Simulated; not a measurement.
# C2H4Cl2F2, BLYP: a self-consistent calculation at fixed positions

Program: an electronic-structure code (development build), plane waves with its own PAW datasets. The cell is strained, with displaced atoms. It was generated, and needn't be a real material.

## Input

Lengths are in Å, energies in eV and positions fractional. Keys for the starting density, mixing and convergence are left out.

```yaml
crystal:
  lattice:
    - [6.537536, -0.218727, 0.090461]
    - [-0.134053, 4.282971, 0.164788]
    - [-1.451448, 0.240178, 4.908895]
  atoms:
    - { symbol: C, position: [0.194942, 0.835251, 0.326482] }
    - { symbol: C, position: [0.808029, 0.35368, 0.652244] }
    - { symbol: H, position: [0.15624, 0.60796, 0.292873] }
    - { symbol: H, position: [0.859576, 0.135276, 0.688052] }
    - { symbol: H, position: [0.268636, 0.871438, 0.580433] }
    - { symbol: H, position: [0.745474, 0.380188, 0.425802] }
    - { symbol: Cl, position: [0.368529, 0.995263, 0.147786] }
    - { symbol: Cl, position: [0.63581, 0.499177, 0.825662] }
    - { symbol: F, position: [0.020419, 0.017836, 0.289629] }
    - { symbol: F, position: [0.999412, 0.565083, 0.750877] }
kpoints:
  mp_grid: { grid: [3, 4, 4], shift: [0.0, 0.0, 0.0] }
magnetization:
  spin_polarized: false
scf:
  occupations: { method: fermi_dirac }
  lower_state_search: "off"
hamiltonian:
  pseudopotentials: { kind: paw }
  xc: blyp
basis:
  ecutwfc: 420
```

## Result

- Free energy: -4356.8108 eV per cell, -435.6811 eV per atom (its zero depends on the PAW datasets)
- Energy extrapolated to zero smearing: -4356.8108 eV per cell
- Valence electrons: 40
- k-points at the start of the run: 26
- Spin: not polarised

Electrons near each atom are the smooth valence density's integral over a sphere (radii in Å: C 1.06, H 0.66, Cl 1.28, F 0.96). The spheres may overlap, only waves up to 11 Å⁻¹ are summed, and the values aren't ionic charges.

| Atom | Electrons |
|---|---|
| C 1 | 4.68 |
| C 2 | 4.45 |
| H 3 | 0.99 |
| H 4 | 1.00 |
| H 5 | 0.70 |
| H 6 | 0.85 |
| Cl 7 | 6.41 |
| Cl 8 | 6.31 |
| F 9 | 6.81 |
| F 10 | 6.72 |

Long-wave Fourier components of the smooth valence density, as its integral over the cell times exp(-iG·r), in electrons:

| h k l | d, Å | Re | Im |
|---|---|---|---|
| 1 0 0 | 6.291 | 8.54 | -0.82 |
| 0 0 1 | 4.917 | -1.11 | 0.48 |
| 1 0 -1 | 4.501 | 6.08 | -0.69 |
| 0 1 0 | 4.266 | 0.05 | 2.04 |
| 1 -1 0 | 3.600 | -5.73 | -11.4 |
| 1 1 0 | 3.466 | 5.84 | -8.10 |
| 1 0 1 | 3.453 | -15.5 | -0.45 |
| 0 1 1 | 3.355 | 0.57 | -17.9 |
| 1 -1 -1 | 3.265 | 0.26 | 4.96 |
| 2 0 0 | 3.146 | 4.81 | -1.06 |
| 0 1 -1 | 3.105 | -1.59 | 17.6 |
| 2 0 -1 | 3.045 | 0.32 | 0.09 |
| 1 1 -1 | 2.952 | -2.95 | 6.09 |
| 1 1 1 | 2.728 | -5.51 | -6.78 |

This state isn't known to be the ground state.
